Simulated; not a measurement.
# Ag4Ga4O8, r2SCAN: a self-consistent calculation at fixed positions

Program: an electronic-structure code (development build), plane waves with its own PAW datasets. The cell is strained, with displaced atoms. It was generated, and needn't be a real material.

## Input

Lengths are in Å, energies in eV and positions fractional. Keys for the starting density, mixing and convergence are left out.

```yaml
crystal:
  lattice:
    - [5.518653, -0.014133, -0.005481]
    - [-0.018163, 7.138461, 0.020996]
    - [-0.00539, 0.016065, 5.470716]
  atoms:
    - { symbol: Ag, position: [0.415509, 0.118709, 0.507793] }
    - { symbol: Ag, position: [0.544952, 0.882326, 0.014437] }
    - { symbol: Ag, position: [0.017813, 0.656578, 0.002452] }
    - { symbol: Ag, position: [0.936854, 0.368517, 0.484571] }
    - { symbol: Ga, position: [0.06487, 0.125928, 0.01169] }
    - { symbol: Ga, position: [0.936421, 0.883404, 0.460457] }
    - { symbol: Ga, position: [0.433737, 0.64573, 0.506137] }
    - { symbol: Ga, position: [0.552003, 0.382386, 0.014854] }
    - { symbol: O, position: [0.389981, 0.176558, 0.944976] }
    - { symbol: O, position: [0.577506, 0.822957, 0.445752] }
    - { symbol: O, position: [0.078783, 0.660813, 0.402719] }
    - { symbol: O, position: [0.835391, 0.314708, 0.94572] }
    - { symbol: O, position: [0.053155, 0.092924, 0.320642] }
    - { symbol: O, position: [0.938681, 0.901631, 0.834403] }
    - { symbol: O, position: [0.46417, 0.57747, 0.833198] }
    - { symbol: O, position: [0.510325, 0.41581, 0.311524] }
kpoints:
  mp_grid: { grid: [3, 3, 4], shift: [0.0, 0.5, 0.5] }
magnetization:
  spin_polarized: false
scf:
  occupations: { method: fermi_dirac }
  lower_state_search: "off"
hamiltonian:
  pseudopotentials: { kind: paw }
  xc: r2scan
basis:
  ecutwfc: 500
```

## Result

- Free energy: -50121.5713 eV per cell, -3132.5982 eV per atom (its zero depends on the PAW datasets)
- Energy extrapolated to zero smearing: -50121.5690 eV per cell
- Valence electrons: 176
- k-points at the start of the run: 18
- Spin: not polarised

Electrons near each atom are the smooth valence density's integral over a sphere (radii in Å: Ag 1.40, Ga 1.40, O 0.95). The spheres may overlap, only waves up to 11 Å⁻¹ are summed, and the values aren't ionic charges.

| Atom | Electrons |
|---|---|
| Ag 1 | 17.95 |
| Ag 2 | 17.95 |
| Ag 3 | 18.11 |
| Ag 4 | 17.92 |
| Ga 5 | 13.35 |
| Ga 6 | 12.96 |
| Ga 7 | 13.93 |
| Ga 8 | 14.79 |
| O 9 | 5.79 |
| O 10 | 5.97 |
| O 11 | 5.73 |
| O 12 | 5.82 |
| O 13 | 5.88 |
| O 14 | 5.69 |
| O 15 | 5.77 |
| O 16 | 5.81 |

Long-wave Fourier components of the smooth valence density, as the integral over the cell of the density times exp(-iG·r), in electrons:

| h k l | d, Å | Re | Im |
|---|---|---|---|
| 0 1 0 | 7.138 | 4.47 | 2.02 |
| 1 0 0 | 5.519 | -0.89 | 0.39 |
| 0 0 1 | 5.471 | 2.23 | -8.52 |
| 1 -1 0 | 4.377 | 0.90 | -6.75 |
| 1 1 0 | 4.355 | -4.51 | -4.10 |
| 0 1 1 | 4.354 | -1.40 | 2.70 |
| 0 1 -1 | 4.330 | 2.16 | 3.57 |
| 1 0 -1 | 3.889 | -0.78 | 10.2 |
| 1 0 1 | 3.881 | -1.73 | 0.92 |
| 0 2 0 | 3.569 | -7.70 | 0.79 |
| 1 -1 -1 | 3.426 | 4.54 | -6.33 |
| 1 1 1 | 3.411 | 1.49 | 6.22 |
| 1 -1 1 | 3.409 | 2.14 | -8.30 |
| 1 1 -1 | 3.404 | 3.90 | 6.56 |

This state isn't known to be the ground state.
